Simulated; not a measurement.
# Pb2B4, a composed functional: a self-consistent calculation at fixed positions

Program: an electronic-structure code (development build), plane waves with its own PAW datasets. The cell is a known structure type with other elements put in, at an estimated volume. It was generated, and needn't be a real material.

## Input

Lengths are in Å, energies in eV and positions fractional. Keys for the starting density, mixing and convergence are left out.

```yaml
crystal:
  lattice:
    - [1.715704, 2.971682, 0.0]
    - [-1.715704, 2.971682, 0.0]
    - [0.0, 0.0, 8.8483]
  atoms:
    - { symbol: Pb, position: [0.3333, 0.3334, 0.25] }
    - { symbol: Pb, position: [0.6666, 0.6667, 0.75] }
    - { symbol: B, position: [0.3333, 0.3334, 0.548] }
    - { symbol: B, position: [0.6666, 0.6667, 0.048] }
    - { symbol: B, position: [0.3333, 0.3334, 0.952] }
    - { symbol: B, position: [0.6667, 0.6667, 0.452] }
kpoints:
  mp_grid: { grid: [4, 4, 1], shift: [0, 0, 0] }
magnetization:
  spin_polarized: false
scf:
  occupations: { method: methfessel_paxton, width: 0.0156 }
hamiltonian:
  pseudopotentials: { kind: paw }
  xc: { exchange: pbe, correlation: pbe, exx: { coeff: 0.441 } }
basis:
  ecutwfc: 420
```

## Result

The hybrid ran on the mesh above. Its free energy and density were then corrected to a 6×6×2 mesh, by adding the change that a PBE run showed between the two meshes.

- Free energy: -24430.3402 eV per cell, -4071.7234 eV per atom (its zero depends on the PAW datasets)
- Valence electrons: 40
- k-points at the start of the run: 10
- Spin: not polarised

Electrons near each atom are the smooth valence density's integral over a sphere (radii in Å: Pb 1.40, B 1.15). The spheres may overlap, only waves up to 11 Å⁻¹ are summed, and the values aren't ionic charges.

| Atom | Electrons |
|---|---|
| Pb 1 | 12.09 |
| Pb 2 | 12.09 |
| B 3 | 2.43 |
| B 4 | 2.43 |
| B 5 | 2.43 |
| B 6 | 2.43 |

Long-wave Fourier components of the smooth valence density, as its integral over the cell times exp(-iG·r), in electrons:

| h k l | d, Å | Re | Im |
|---|---|---|---|
| 0 0 2 | 4.424 | -13.4 | 0.00 |
| 0 1 0 | 2.972 | -9.96 | 0.00 |
| 1 0 0 | 2.972 | -9.93 | 0.00 |
| 1 1 0 | 2.972 | -9.92 | 0.00 |
| 0 1 1 | 2.817 | -10.9 | 0.00 |
| 0 1 -1 | 2.817 | 10.9 | 0.00 |
| 1 0 1 | 2.817 | -10.9 | 0.00 |
| 1 0 -1 | 2.817 | 10.9 | 0.00 |
| 1 1 1 | 2.817 | 10.9 | 0.00 |
| 1 1 -1 | 2.817 | -10.9 | 0.00 |
| 0 1 2 | 2.467 | 4.65 | 0.00 |
| 0 1 -2 | 2.467 | 4.65 | 0.00 |
| 1 0 2 | 2.467 | 4.68 | 0.00 |
| 1 0 -2 | 2.467 | 4.68 | 0.00 |

This state isn't known to be the ground state.
